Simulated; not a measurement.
# La4In2Ge4, PBE: a self-consistent calculation at fixed positions

Program: an electronic-structure code (development build), plane waves with its own PAW datasets. The cell is a known structure type with other elements put in, at an estimated volume. It was generated, and needn't be a real material.

## Input

Lengths are in Å, energies in eV and positions fractional. Keys for the starting density, mixing and convergence are left out.

```yaml
crystal:
  lattice:
    - [7.638513, 0.0, 0.0]
    - [0.0, 7.638513, 0.0]
    - [0.0, 0.0, 4.365074]
  atoms:
    - { symbol: La, position: [0.17813, 0.67813, 0.5] }
    - { symbol: La, position: [0.32187, 0.17813, 0.5] }
    - { symbol: La, position: [0.82187, 0.32187, 0.5] }
    - { symbol: La, position: [0.67813, 0.82187, 0.5] }
    - { symbol: In, position: [0.0, 0.0, 0.0] }
    - { symbol: In, position: [0.5, 0.5, 0.0] }
    - { symbol: Ge, position: [0.37847, 0.87847, 0.0] }
    - { symbol: Ge, position: [0.12153, 0.37847, 0.0] }
    - { symbol: Ge, position: [0.62153, 0.12153, 0.0] }
    - { symbol: Ge, position: [0.87847, 0.62153, 0.0] }
kpoints:
  mp_grid: { grid: [3, 3, 4], shift: [0.5, 0.5, 0.0] }
magnetization:
  spin_polarized: false
scf:
  occupations: { method: fermi_dirac }
  lower_state_search: "off"
hamiltonian:
  pseudopotentials: { kind: paw }
  xc: pbe
basis:
  ecutwfc: 420
```

## Result

- Free energy: -53383.5873 eV per cell, -5338.3587 eV per atom (its zero depends on the PAW datasets)
- Energy extrapolated to zero smearing: -53383.5011 eV per cell
- Valence electrons: 126
- k-points at the start of the run: 9
- Spin: not polarised

Electrons near each atom are the smooth valence density's integral over a sphere (radii in Å: La 1.40, In 1.40, Ge 1.40). The spheres may overlap, only waves up to 11 Å⁻¹ are summed, and the values aren't ionic charges.

| Atom | Electrons |
|---|---|
| La 1 | 8.27 |
| La 2 | 8.27 |
| La 3 | 8.27 |
| La 4 | 8.27 |
| In 5 | 11.47 |
| In 6 | 11.47 |
| Ge 7 | 13.03 |
| Ge 8 | 13.03 |
| Ge 9 | 13.03 |
| Ge 10 | 13.03 |

Long-wave Fourier components of the smooth valence density, as its integral over the cell times exp(-iG·r), in electrons:

| h k l | d, Å | Re | Im |
|---|---|---|---|
| 1 1 0 | 5.401 | -10.1 | 0.00 |
| 1 -1 0 | 5.401 | -10.1 | 0.00 |
| 0 0 1 | 4.365 | 39.5 | 0.00 |
| 0 2 0 | 3.819 | 6.09 | 0.00 |
| 2 0 0 | 3.819 | 6.09 | 0.00 |
| 1 2 0 | 3.416 | 15.1 | 0.00 |
| 1 -2 0 | 3.416 | -15.1 | 0.00 |
| 2 1 0 | 3.416 | -15.1 | 0.00 |
| 2 -1 0 | 3.416 | 15.1 | 0.00 |
| 1 1 1 | 3.395 | -1.20 | 0.00 |
| 1 1 -1 | 3.395 | -1.20 | 0.00 |
| 1 -1 1 | 3.395 | -1.20 | 0.00 |
| 1 -1 -1 | 3.395 | -1.20 | 0.00 |
| 0 2 1 | 2.874 | 25.2 | 0.00 |

This state isn't known to be the ground state.
